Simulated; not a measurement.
# Re2Ti2, PBE: a self-consistent calculation at fixed positions

Program: an electronic-structure code (development build), plane waves with its own PAW datasets. The cell is strained, with displaced atoms. It was generated, and needn't be a real material.

## Input

Lengths are in Å, energies in eV and positions fractional. Keys for the starting density, mixing and convergence are left out.

```yaml
crystal:
  lattice:
    - [3.116582, -0.000418, -3.117859]
    - [-0.000273, 3.118668, 0.000145]
    - [3.11738, -0.000128, 3.118657]
  atoms:
    - { symbol: Re, position: [0.997371, 0.014792, 0.986822] }
    - { symbol: Re, position: [0.496333, 0.992161, 0.498536] }
    - { symbol: Ti, position: [0.991788, 0.514419, 0.495618] }
    - { symbol: Ti, position: [0.514761, 0.489566, 0.985394] }
kpoints:
  mp_grid: { grid: [4, 6, 4], shift: [0.5, 0.0, 0.5] }
magnetization:
  spin_polarized: false
scf:
  occupations: { method: fermi_dirac }
  lower_state_search: "off"
hamiltonian:
  pseudopotentials: { kind: paw }
  xc: pbe
basis:
  ecutwfc: 420
```

## Result

- Free energy: -26736.9739 eV per cell, -6684.2435 eV per atom (its zero depends on the PAW datasets)
- Energy extrapolated to zero smearing: -26736.9154 eV per cell
- Valence electrons: 54
- k-points at the start of the run: 48
- Spin: not polarised

Electrons near each atom are the smooth valence density's integral over a sphere (radii in Å: Re 1.40, Ti 1.40). The spheres may overlap, only waves up to 11 Å⁻¹ are summed, and the values aren't ionic charges.

| Atom | Electrons |
|---|---|
| Re 1 | 13.78 |
| Re 2 | 13.77 |
| Ti 3 | 11.36 |
| Ti 4 | 11.37 |

Long-wave Fourier components of the smooth valence density, as its integral over the cell times exp(-iG·r), in electrons:

| h k l | d, Å | Re | Im |
|---|---|---|---|
| 0 0 1 | 4.410 | -0.07 | 1.44 |
| 1 0 0 | 4.408 | 0.03 | 1.29 |
| 0 1 0 | 3.119 | 2.04 | -0.19 |
| 1 0 -1 | 3.118 | 2.18 | 0.77 |
| 1 0 1 | 3.117 | 2.04 | 0.54 |
| 0 1 -1 | 2.546 | -0.14 | -2.04 |
| 1 -1 0 | 2.546 | -0.05 | -0.98 |
| 0 1 1 | 2.546 | 0.08 | -1.86 |
| 1 1 0 | 2.546 | 0.00 | -0.92 |
| 1 -1 -1 | 2.205 | 21.3 | -0.76 |
| 1 1 -1 | 2.205 | 21.4 | -1.51 |
| 1 -1 1 | 2.205 | 21.3 | 1.49 |
| 0 0 2 | 2.205 | 21.4 | 2.27 |
| 1 1 1 | 2.204 | 21.5 | 0.76 |

This state isn't known to be the ground state.
